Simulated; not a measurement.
# Cu2Br2S4, LDA with spin-orbit coupling: a self-consistent calculation at fixed positions

Program: an electronic-structure code (development build), plane waves with its own PAW datasets. The cell is a known structure type with other elements put in, then strained and with its atoms displaced. It was generated, and needn't be a real material.

## Input

Lengths are in Å, energies in eV and positions fractional. Keys for the starting density, mixing and convergence are left out.

```yaml
crystal:
  lattice:
    - [3.807708, -0.149479, 0.015498]
    - [-2.033306, 3.480015, 0.034456]
    - [0.05464, 0.171821, 13.408038]
  atoms:
    - { symbol: Cu, position: [0.307219, 0.653548, 0.246214] }
    - { symbol: Cu, position: [0.644766, 0.334343, 0.755849] }
    - { symbol: Br, position: [0.012367, 0.014658, 0.001972] }
    - { symbol: Br, position: [0.975014, 0.002233, 0.49728] }
    - { symbol: S, position: [0.370896, 0.698333, 0.08813] }
    - { symbol: S, position: [0.718651, 0.356269, 0.588483] }
    - { symbol: S, position: [0.351125, 0.64448, 0.410742] }
    - { symbol: S, position: [0.670966, 0.348053, 0.911084] }
kpoints:
  mp_grid: { grid: [6, 5, 2], shift: [0.5, 0.5, 0.0] }
magnetization:
  noncollinear: true
  spin_orbit: true
scf:
  occupations: { method: fermi_dirac, width: 0.1313 }
hamiltonian:
  pseudopotentials: { kind: paw_fr }
  xc: lda
basis:
  ecutwfc: 420
```

## Result

- Free energy: -21972.0935 eV per cell, -2746.5117 eV per atom (its zero depends on the PAW datasets)
- Energy extrapolated to zero smearing: -21971.9665 eV per cell
- Valence electrons: 76
- k-points at the start of the run: 30
- Spin: spinor wavefunctions, with every site's spin moment under 0.01 μB

Electrons near each atom are the smooth valence density's integral over a sphere (radii in Å: Cu 1.40, Br 1.40, S 1.32). The spheres may overlap, only waves up to 11 Å⁻¹ are summed, and the values aren't ionic charges.

| Atom | Electrons |
|---|---|
| Cu 1 | 18.54 |
| Cu 2 | 18.56 |
| Br 3 | 6.15 |
| Br 4 | 6.15 |
| S 5 | 5.39 |
| S 6 | 5.25 |
| S 7 | 5.32 |
| S 8 | 5.39 |

Long-wave Fourier components of the smooth valence density, as its integral over the cell times exp(-iG·r), in electrons:

| h k l | d, Å | Re | Im |
|---|---|---|---|
| 0 0 1 | 13.404 | 1.15 | -0.19 |
| 0 0 2 | 6.702 | -15.3 | 0.55 |
| 0 0 3 | 4.468 | -2.98 | -0.33 |
| 1 -1 0 | 3.431 | -13.5 | -0.48 |
| 0 1 0 | 3.397 | -16.4 | -0.55 |
| 0 0 4 | 3.351 | 29.1 | -0.80 |
| 1 -1 -1 | 3.327 | -32.5 | -3.50 |
| 1 -1 1 | 3.320 | 31.7 | 1.12 |
| 0 1 1 | 3.313 | 31.1 | 0.34 |
| 0 1 -1 | 3.273 | -30.2 | -0.57 |
| 1 0 0 | 3.212 | -14.0 | -1.07 |
| 1 0 1 | 3.138 | -31.8 | -3.62 |
| 1 0 -1 | 3.109 | 29.0 | 2.43 |
| 0 1 2 | 3.062 | 20.8 | -0.32 |

This state isn't known to be the ground state.
